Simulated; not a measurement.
# Ni2Si2Ho, PBE: a self-consistent calculation at fixed positions

Program: an electronic-structure code (development build), plane waves with its own PAW datasets. The cell is a known structure type with other elements put in, then strained and with its atoms displaced. It was generated, and needn't be a real material.

## Input

Lengths are in Å, energies in eV and positions fractional. Keys for the starting density, mixing and convergence are left out.

```yaml
crystal:
  lattice:
    - [0.015316, 4.092315, 0.071257]
    - [3.973315, 0.015316, 0.044078]
    - [1.943759, 1.972085, -4.507402]
  atoms:
    - { symbol: Ni, position: [0.748839, 0.245132, 0.500557] }
    - { symbol: Ni, position: [0.240063, 0.752786, 0.497582] }
    - { symbol: Si, position: [0.354726, 0.377251, 0.289968] }
    - { symbol: Si, position: [0.623904, 0.646481, 0.727927] }
    - { symbol: Ho, position: [0.988469, 0.005972, 0.004913] }
kpoints:
  mp_grid: { grid: [5, 5, 4], shift: [0.5, 0.0, 0.0] }
magnetization:
  spin_polarized: false
scf:
  occupations: { method: fermi_dirac }
  lower_state_search: "off"
hamiltonian:
  pseudopotentials: { kind: paw }
  xc: pbe
basis:
  ecutwfc: 420
```

## Result

- Free energy: -24271.6125 eV per cell, -4854.3225 eV per atom (its zero depends on the PAW datasets)
- Energy extrapolated to zero smearing: -24271.2487 eV per cell
- Valence electrons: 65
- k-points at the start of the run: 51
- Spin: not polarised

Electrons near each atom are the smooth valence density's integral over a sphere (radii in Å: Ni 1.38, Si 1.40, Ho 1.40). The spheres may overlap, only waves up to 11 Å⁻¹ are summed, and the values aren't ionic charges.

| Atom | Electrons |
|---|---|
| Ni 1 | 18.15 |
| Ni 2 | 18.17 |
| Si 3 | 3.93 |
| Si 4 | 3.77 |
| Ho 5 | 18.99 |

Long-wave Fourier components of the smooth valence density, as the integral over the cell of the density times exp(-iG·r), in electrons:

| h k l | d, Å | Re | Im |
|---|---|---|---|
| 0 0 1 | 4.562 | -15.6 | -0.66 |
| 1 0 0 | 3.782 | 13.9 | 0.99 |
| 1 0 1 | 3.684 | 12.1 | 0.58 |
| 0 1 0 | 3.672 | 13.8 | -0.40 |
| 0 1 1 | 3.613 | 12.7 | -0.77 |
| 1 1 1 | 2.860 | -11.7 | -1.35 |
| 1 -1 0 | 2.840 | -11.7 | 0.97 |
| 1 0 -1 | 2.483 | 12.1 | 1.31 |
| 1 1 0 | 2.468 | 35.9 | 1.44 |
| 0 1 -1 | 2.441 | 11.6 | -0.11 |
| 1 -1 -1 | 2.420 | 35.2 | 2.08 |
| 1 -1 1 | 2.401 | 35.1 | 1.67 |
| 1 0 2 | 2.401 | 13.3 | 0.14 |
| 0 1 2 | 2.390 | 12.1 | -1.28 |

This state isn't known to be the ground state. Spin polarisation was switched off, and a magnetic state may lie much lower.
